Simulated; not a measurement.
# TeCu2Na2O6, a composed functional: a self-consistent calculation at fixed positions

Program: an electronic-structure code (development build), plane waves with its own PAW datasets. The cell is strained, with displaced atoms. It was generated, and needn't be a real material.

## Input

Lengths are in Å, energies in eV and positions fractional. Keys for the starting density, mixing and convergence are left out.

```yaml
crystal:
  lattice:
    - [2.78191, 4.273937, -0.001642]
    - [2.83724, -4.31033, -0.004266]
    - [2.359843, -0.016891, -5.367208]
  atoms:
    - { symbol: Te, position: [0.000178, 0.013621, 0.976999] }
    - { symbol: Cu, position: [0.605803, 0.324277, 0.000408], spin: 1.0 }
    - { symbol: Cu, position: [0.334577, 0.64762, 0.00376], spin: -1.0 }
    - { symbol: Na, position: [0.170065, 0.804652, 0.51731] }
    - { symbol: Na, position: [0.812523, 0.169062, 0.50154] }
    - { symbol: O, position: [0.348596, 0.023482, 0.797703] }
    - { symbol: O, position: [0.965251, 0.63338, 0.229101] }
    - { symbol: O, position: [0.640416, 0.965634, 0.219518] }
    - { symbol: O, position: [0.042605, 0.385669, 0.7649] }
    - { symbol: O, position: [0.771352, 0.784348, 0.817691] }
    - { symbol: O, position: [0.225639, 0.237278, 0.159114] }
kpoints:
  mp_grid: { grid: [4, 4, 4], shift: [0.0, 0.5, 0.5] }
magnetization:
  spin_polarized: true
scf:
  occupations: { method: gaussian, width: 0.0314 }
hamiltonian:
  pseudopotentials: { kind: paw }
  xc: { exchange: r2scan, correlation: pbesol }
basis:
  ecutwfc: 500
```

## Result

- Free energy: -26674.3074 eV per cell, -2424.9370 eV per atom (its zero depends on the PAW datasets)
- Energy extrapolated to zero smearing: -26674.3074 eV per cell
- Valence electrons: 108
- k-points at the start of the run: 32
- Spin: collinear
- Total spin moment of the cell: about 0.0 μB

Electrons near each atom are the smooth valence density's integral over a sphere (radii in Å: Te 1.40, Cu 1.40, Na 1.40, O 0.95). The spheres may overlap, only waves up to 11 Å⁻¹ are summed, and the values aren't ionic charges. The spin moments are the program's own, from other spheres that don't overlap.

| Atom | Electrons | Spin moment, μB |
|---|---|---|
| Te 1 | 15.36 | 0.00 |
| Cu 2 | 18.94 | 0.62 |
| Cu 3 | 18.97 | -0.63 |
| Na 4 | 8.63 | 0.00 |
| Na 5 | 8.56 | 0.00 |
| O 6 | 5.87 | -0.05 |
| O 7 | 5.68 | -0.14 |
| O 8 | 5.75 | 0.09 |
| O 9 | 5.76 | 0.06 |
| O 10 | 5.86 | 0.00 |
| O 11 | 5.89 | 0.02 |

Long-wave Fourier components of the smooth valence density, as its integral over the cell times exp(-iG·r), in electrons:

| h k l | d, Å | Re | Im |
|---|---|---|---|
| 0 0 1 | 5.365 | 40.3 | 2.51 |
| 0 1 0 | 4.433 | 5.11 | -1.24 |
| 1 0 0 | 4.388 | 2.44 | -4.09 |
| 1 -1 0 | 4.292 | -7.58 | 0.94 |
| 0 1 1 | 4.213 | -9.62 | -1.14 |
| 1 0 1 | 4.172 | -13.9 | -2.93 |
| 1 -1 -1 | 3.352 | 12.0 | -1.74 |
| 1 -1 1 | 3.350 | 13.6 | 0.53 |
| 0 1 -1 | 2.950 | -9.45 | -4.90 |
| 1 0 -1 | 2.937 | -16.7 | -6.99 |
| 1 1 1 | 2.800 | 23.6 | 6.32 |
| 0 1 2 | 2.760 | -6.58 | 0.34 |
| 1 0 2 | 2.748 | -13.5 | -2.73 |
| 0 0 2 | 2.682 | 27.9 | -0.03 |

This state isn't known to be the ground state.
